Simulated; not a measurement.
# Sn4As8Zn4, a composed functional: a self-consistent calculation at fixed positions

Program: an electronic-structure code (development build), plane waves with its own PAW datasets. The cell is a slab in vacuum. It was generated, and needn't be a real material.

## Input

Lengths are in Å, energies in eV and positions fractional. Keys for the starting density, mixing and convergence are left out.

```yaml
crystal:
  lattice:
    - [15.556068, 0.0, 0.0]
    - [0.959562, -5.590049, 0.0]
    - [0.0, 0.0, 14.050971]
  atoms:
    - { symbol: Sn, position: [0.067084, 0.466526, 0.029555] }
    - { symbol: Sn, position: [0.412898, 0.290998, 0.179536] }
    - { symbol: Sn, position: [0.826252, 0.583322, 0.138566] }
    - { symbol: Sn, position: [0.172541, 0.419108, 0.292608] }
    - { symbol: As, position: [0.942056, 0.269109, 0.081001] }
    - { symbol: As, position: [0.291137, 0.083341, 0.233357] }
    - { symbol: As, position: [0.536994, 0.990331, 0.126766] }
    - { symbol: As, position: [0.879455, 0.80422, 0.276959] }
    - { symbol: As, position: [0.771112, 0.874461, 0.011307] }
    - { symbol: As, position: [0.117426, 0.704645, 0.159778] }
    - { symbol: As, position: [0.356378, 0.563312, 0.046502] }
    - { symbol: As, position: [0.699278, 0.402046, 0.193469] }
    - { symbol: Zn, position: [0.24052, 0.880278, 0.103848] }
    - { symbol: Zn, position: [0.583721, 0.7124, 0.255483] }
    - { symbol: Zn, position: [0.653159, 0.167664, 0.065776] }
    - { symbol: Zn, position: [0.998077, 0.996772, 0.214303] }
kpoints:
  mp_grid: { grid: [2, 3, 1], shift: [0.5, 0.0, 0.0] }
magnetization:
  spin_polarized: false
scf:
  occupations: { method: methfessel_paxton, width: 0.047 }
  lower_state_search: "off"
hamiltonian:
  pseudopotentials: { kind: paw }
  xc:
    exchange: { pbe: { weight: 1.0, kappa: 0.704, mu: 0.1461 } }
    correlation: pbe
basis:
  ecutwfc: 420
```

## Result

- Free energy: -75512.4070 eV per cell, -4719.5254 eV per atom (its zero depends on the PAW datasets)
- Energy extrapolated to zero smearing: -75512.4085 eV per cell
- Valence electrons: 224
- k-points at the start of the run: 3
- Spin: not polarised

Electrons near each atom are the smooth valence density's integral over a sphere (radii in Å: Sn 1.40, As 1.40, Zn 1.40). The spheres may overlap, only waves up to 11 Å⁻¹ are summed, and the values aren't ionic charges.

| Atom | Electrons |
|---|---|
| Sn 1 | 12.23 |
| Sn 2 | 12.37 |
| Sn 3 | 12.52 |
| Sn 4 | 12.19 |
| As 5 | 14.13 |
| As 6 | 14.14 |
| As 7 | 14.07 |
| As 8 | 13.84 |
| As 9 | 13.90 |
| As 10 | 14.28 |
| As 11 | 13.87 |
| As 12 | 14.02 |
| Zn 13 | 11.28 |
| Zn 14 | 11.03 |
| Zn 15 | 11.33 |
| Zn 16 | 11.23 |

Long-wave Fourier components of the smooth valence density, as its integral over the cell times exp(-iG·r), in electrons:

| h k l | d, Å | Re | Im |
|---|---|---|---|
| 1 0 0 | 15.332 | 14.5 | 3.06 |
| 0 0 1 | 14.051 | 110 | -151 |
| 1 0 1 | 10.359 | 0.33 | 1.14 |
| 1 0 -1 | 10.359 | 7.47 | 15.6 |
| 2 0 0 | 7.666 | -13.7 | -0.37 |
| 0 0 2 | 7.026 | -30.4 | -97.7 |
| 2 0 1 | 6.729 | -8.26 | 9.06 |
| 2 0 -1 | 6.729 | -2.52 | -2.92 |
| 1 0 2 | 6.387 | 3.99 | 13.9 |
| 1 0 -2 | 6.387 | -1.34 | 4.82 |
| 0 1 0 | 5.590 | -3.24 | 8.07 |
| 1 1 0 | 5.564 | -18.9 | 19.1 |
| 0 1 1 | 5.194 | 2.64 | -1.08 |
| 0 1 -1 | 5.194 | -7.54 | 0.80 |

This state isn't known to be the ground state.
